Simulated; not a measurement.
# Se2CrCu, a composed functional: a self-consistent calculation at fixed positions

Program: an electronic-structure code (development build), plane waves with its own PAW datasets. The cell is strained, with displaced atoms. It was generated, and needn't be a real material.

## Input

Lengths are in Å, energies in eV and positions fractional. Keys for the starting density, mixing and convergence are left out.

```yaml
crystal:
  lattice:
    - [3.710406, 0.011195, 0.002015]
    - [-1.845507, 3.208385, -0.014123]
    - [-1.848421, 1.039036, 6.538293]
  atoms:
    - { symbol: Se, position: [0.118802, 0.027845, 0.009822] }
    - { symbol: Se, position: [0.079555, 0.782203, 0.41386] }
    - { symbol: Cr, position: [0.730664, 0.192329, 0.169193], spin: 3.0 }
    - { symbol: Cu, position: [0.249754, 0.793137, 0.744852], spin: 1.0 }
kpoints:
  mp_grid: { grid: [3, 3, 2], shift: [0, 0, 0] }
magnetization:
  spin_polarized: true
scf:
  occupations: { method: fermi_dirac, width: 0.1135 }
hamiltonian:
  pseudopotentials: { kind: paw }
  xc:
    exchange: pbe
    correlation: pbe
    exx: [{ coeff: 0.167, omega: 0.607 }, { coeff: 0.079 }]
basis:
  ecutwfc: 420
```

## Result

The hybrid ran on the mesh above. Its free energy and density were then corrected to a 6×6×3 mesh, by adding the change that a PBE run showed between the two meshes.

- Free energy: -20940.9235 eV per cell, -5235.2309 eV per atom (its zero depends on the PAW datasets)
- Valence electrons: 65
- k-points at the start of the run: 10
- Spin: collinear
- Total spin moment of the cell: about 3.1 μB

Electrons near each atom are the smooth valence density's integral over a sphere (radii in Å: Se 1.40, Cr 1.40, Cu 1.40). The spheres may overlap, only waves up to 11 Å⁻¹ are summed, and the values aren't ionic charges. The spin moments are the program's own, from other spheres that don't overlap.

| Atom | Electrons | Spin moment, μB |
|---|---|---|
| Se 1 | 15.52 | -0.10 |
| Se 2 | 15.18 | -0.16 |
| Cr 3 | 13.63 | 2.76 |
| Cu 4 | 18.48 | -0.04 |

Long-wave Fourier components of the smooth valence density, as its integral over the cell times exp(-iG·r), in electrons:

| h k l | d, Å | Re | Im |
|---|---|---|---|
| 0 0 1 | 6.543 | 7.54 | -1.66 |
| 0 0 2 | 3.272 | -3.50 | -0.68 |
| 1 0 0 | 3.178 | 17.0 | -18.4 |
| 0 1 0 | 3.176 | 20.8 | 14.4 |
| 1 -1 -1 | 3.161 | 8.00 | 9.36 |
| 1 0 -1 | 3.064 | -20.6 | 6.50 |
| 1 -1 0 | 3.051 | -17.3 | -18.2 |
| 0 1 1 | 3.047 | -6.02 | -16.7 |
| 0 1 -1 | 2.699 | 25.1 | -14.0 |
| 1 0 1 | 2.689 | 17.7 | -2.06 |
| 1 -1 -2 | 2.677 | 15.4 | -11.7 |
| 1 0 -2 | 2.494 | 2.02 | -6.95 |
| 1 -1 1 | 2.489 | 7.22 | -1.23 |
| 0 1 2 | 2.477 | -8.94 | -8.28 |

This state isn't known to be the ground state.
